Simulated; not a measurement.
# O2Cd2, r2SCAN: a self-consistent calculation at fixed positions

Program: an electronic-structure code (development build), plane waves with its own PAW datasets. The cell is a known structure type with other elements put in, at an estimated volume. It was generated, and needn't be a real material.

## Input

Lengths are in Å, energies in eV and positions fractional. Keys for the starting density, mixing and convergence are left out.

```yaml
crystal:
  lattice:
    - [4.597567, 0.0, 0.0]
    - [0.0, 2.964338, 0.0]
    - [0.0, 0.0, 4.847328]
  atoms:
    - { symbol: O, position: [0.25, 0.0, 0.177] }
    - { symbol: O, position: [0.75, 0.0, 0.823] }
    - { symbol: Cd, position: [0.25, 0.5, 0.682] }
    - { symbol: Cd, position: [0.75, 0.5, 0.318] }
kpoints:
  mp_grid: { grid: [4, 6, 4], shift: [0.5, 0.0, 0.0] }
magnetization:
  spin_polarized: false
scf:
  occupations: { method: methfessel_paxton, width: 0.1202 }
  lower_state_search: "off"
hamiltonian:
  pseudopotentials: { kind: paw }
  xc: r2scan
basis:
  ecutwfc: 500
```

## Result

- Free energy: -17668.4729 eV per cell, -4417.1182 eV per atom (its zero depends on the PAW datasets)
- Energy extrapolated to zero smearing: -17668.4723 eV per cell
- Valence electrons: 52
- k-points at the start of the run: 24
- Spin: not polarised

Electrons near each atom are the smooth valence density's integral over a sphere (radii in Å: O 0.95, Cd 1.40). The spheres may overlap, only waves up to 11 Å⁻¹ are summed, and the values aren't ionic charges.

| Atom | Electrons |
|---|---|
| O 1 | 5.36 |
| O 2 | 5.36 |
| Cd 3 | 18.41 |
| Cd 4 | 18.41 |

Long-wave Fourier components of the smooth valence density, as the integral over the cell of the density times exp(-iG·r), in electrons:

| h k l | d, Å | Re | Im |
|---|---|---|---|
| 0 0 1 | 4.847 | -9.03 | 0.00 |
| 1 0 1 | 3.336 | 17.4 | 0.00 |
| 1 0 -1 | 3.336 | -17.4 | 0.00 |
| 0 1 0 | 2.964 | -17.8 | 0.00 |
| 0 1 1 | 2.529 | 13.2 | 0.00 |
| 0 1 -1 | 2.529 | 13.2 | 0.00 |
| 0 0 2 | 2.424 | -19.5 | 0.00 |
| 2 0 0 | 2.299 | -28.7 | 0.00 |
| 1 1 1 | 2.216 | -25.0 | 0.00 |
| 1 1 -1 | 2.216 | 25.0 | 0.00 |
| 1 -1 1 | 2.216 | -25.0 | 0.00 |
| 1 -1 -1 | 2.216 | 25.0 | 0.00 |
| 1 0 2 | 2.144 | -20.4 | 0.00 |
| 1 0 -2 | 2.144 | 20.4 | 0.00 |

This state isn't known to be the ground state.
